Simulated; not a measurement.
# SeSH2, PBE: a self-consistent calculation at fixed positions

Program: an electronic-structure code (development build), plane waves with its own PAW datasets. The system is an isolated atom, molecule or cluster in a periodic box.

## Input

Lengths are in Å, energies in eV and positions fractional. Keys for the starting density, mixing and convergence are left out.

```yaml
crystal:
  lattice:
    - [9.782465, 0.0, 0.0]
    - [0.0, 10.222186, 0.0]
    - [0.0, 0.0, 8.913819]
  atoms:
    - { symbol: Se, position: [0.448781177, 0.371816532, 0.426391624] }
    - { symbol: S, position: [0.611470352, 0.519388942, 0.436983232] }
    - { symbol: H, position: [0.388529648, 0.382194789, 0.573608376] }
    - { symbol: H, position: [0.529576854, 0.628183468, 0.435754206] }
kpoints:
  mp_grid: { grid: [1, 1, 1], shift: [0.0, 0.0, 0.0] }
magnetization:
  spin_polarized: false
scf:
  occupations: { method: cold, width: 0.0431 }
  lower_state_search: "off"
hamiltonian:
  pseudopotentials: { kind: paw }
  xc: pbe
basis:
  ecutwfc: 420
```

## Result

- Free energy: -6402.5906 eV per cell, -1600.6476 eV per atom (its zero depends on the PAW datasets)
- Energy extrapolated to zero smearing: -6402.5906 eV per cell
- Valence electrons: 24
- k-points at the start of the run: 1
- Spin: not polarised

Electrons near each atom are the smooth valence density's integral over a sphere (radii in Å: Se 1.40, S 1.32, H 0.66). The spheres may overlap, only waves up to 11 Å⁻¹ are summed, and the values aren't ionic charges.

| Atom | Electrons |
|---|---|
| Se 1 | 15.22 |
| S 2 | 5.47 |
| H 3 | 0.73 |
| H 4 | 0.74 |

Long-wave Fourier components of the smooth valence density, as its integral over the cell times exp(-iG·r), in electrons:

| h k l | d, Å | Re | Im |
|---|---|---|---|
| 0 1 0 | 10.222 | -17.6 | -10.4 |
| 1 0 0 | 9.783 | -20.4 | -1.62 |
| 0 0 1 | 8.914 | -20.3 | -8.85 |
| 1 1 0 | 7.068 | 10.5 | 9.69 |
| 1 -1 0 | 7.068 | 18.9 | -9.25 |
| 0 1 1 | 6.718 | 10.9 | 15.3 |
| 0 1 -1 | 6.718 | 18.8 | 2.41 |
| 1 0 1 | 6.589 | 16.7 | 9.13 |
| 1 0 -1 | 6.589 | 17.8 | -6.23 |
| 1 1 1 | 5.538 | -5.13 | -12.4 |
| 1 1 -1 | 5.538 | -12.6 | -4.32 |
| 1 -1 1 | 5.538 | -19.7 | 0.86 |
| 1 -1 -1 | 5.538 | -12.4 | 14.8 |
| 0 2 0 | 5.111 | 4.00 | 12.6 |

This state isn't known to be the ground state.
